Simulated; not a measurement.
# Hf7Cr6, a composed functional: a self-consistent calculation at fixed positions

Program: an electronic-structure code (development build), plane waves with its own PAW datasets. The system is an isolated atom, molecule or cluster in a periodic box.

## Input

Lengths are in Å, energies in eV and positions fractional. Keys for the starting density, mixing and convergence are left out.

```yaml
crystal:
  lattice:
    - [13.238584, 0.0, 0.0]
    - [0.0, 13.769756, 0.0]
    - [0.0, 0.0, 14.568576]
  atoms:
    - { symbol: Hf, position: [0.570808428, 0.443321345, 0.496731897] }
    - { symbol: Cr, position: [0.672838513, 0.55355144, 0.422601239], spin: 3 }
    - { symbol: Cr, position: [0.595781608, 0.308262275, 0.605707], spin: 3 }
    - { symbol: Cr, position: [0.632696425, 0.32528245, 0.416972528], spin: 3 }
    - { symbol: Cr, position: [0.639594644, 0.562325135, 0.61171014], spin: 3 }
    - { symbol: Cr, position: [0.430034169, 0.475641911, 0.386333113], spin: 3 }
    - { symbol: Cr, position: [0.410392997, 0.477098099, 0.577854706], spin: 3 }
    - { symbol: Hf, position: [0.679369306, 0.422839426, 0.708640276] }
    - { symbol: Hf, position: [0.499871621, 0.328699478, 0.291359724] }
    - { symbol: Hf, position: [0.441335358, 0.344350795, 0.680105385] }
    - { symbol: Hf, position: [0.320630694, 0.361014333, 0.459349585] }
    - { symbol: Hf, position: [0.598842961, 0.691737725, 0.509569643] }
    - { symbol: Hf, position: [0.477549601, 0.578877435, 0.685394232] }
kpoints:
  mp_grid: { grid: [1, 1, 1], shift: [0.0, 0.0, 0.0] }
magnetization:
  spin_polarized: true
scf:
  occupations: { method: fermi_dirac, width: 0.0411 }
hamiltonian:
  pseudopotentials: { kind: paw }
  xc:
    exchange: { pbe: { weight: 1.0, kappa: 0.941, mu: 0.2584 } }
    correlation: { pbe: { weight: 1.0, beta: 0.0804 } }
basis:
  ecutwfc: 420
```

## Result

- Free energy: -130706.9740 eV per cell, -10054.3826 eV per atom (its zero depends on the PAW datasets)
- Energy extrapolated to zero smearing: -130706.9391 eV per cell
- Valence electrons: 266
- k-points at the start of the run: 1
- Spin: collinear

Electrons near each atom are the smooth valence density's integral over a sphere (radii in Å: Hf 1.40, Cr 1.40). The spheres may overlap, only waves up to 11 Å⁻¹ are summed, and the values aren't ionic charges. The spin moments are the program's own, from other spheres that don't overlap.

| Atom | Electrons | Spin moment, μB |
|---|---|---|
| Hf 1 | 24.87 | -0.04 |
| Cr 2 | 13.32 | 2.86 |
| Cr 3 | 13.58 | 2.25 |
| Cr 4 | 13.54 | 2.65 |
| Cr 5 | 13.85 | 1.56 |
| Cr 6 | 13.41 | 2.43 |
| Cr 7 | 13.88 | 1.60 |
| Hf 8 | 24.00 | 0.10 |
| Hf 9 | 23.88 | -0.02 |
| Hf 10 | 24.13 | 0.02 |
| Hf 11 | 23.93 | 0.00 |
| Hf 12 | 24.00 | -0.12 |
| Hf 13 | 24.16 | 0.12 |

Long-wave Fourier components of the smooth valence density, as its integral over the cell times exp(-iG·r), in electrons:

| h k l | d, Å | Re | Im |
|---|---|---|---|
| 0 0 1 | 14.569 | -177 | 42.6 |
| 0 1 0 | 13.770 | -184 | -67.0 |
| 1 0 0 | 13.239 | -199 | 40.4 |
| 0 1 1 | 10.007 | 114 | -5.73 |
| 0 1 -1 | 10.007 | 131 | 70.6 |
| 1 0 1 | 9.798 | 112 | -56.6 |
| 1 0 -1 | 9.798 | 147 | 3.93 |
| 1 1 0 | 9.543 | 120 | 20.3 |
| 1 -1 0 | 9.543 | 152 | -75.7 |
| 1 1 1 | 7.983 | -41.5 | 29.4 |
| 1 1 -1 | 7.983 | -96.9 | -39.8 |
| 1 -1 1 | 7.983 | -106 | 56.0 |
| 1 -1 -1 | 7.983 | -114 | 16.5 |
| 0 0 2 | 7.284 | 23.8 | -27.8 |

A later search on this cell and these settings reached a state 8.1 meV per atom lower, so the state above isn't the ground state.
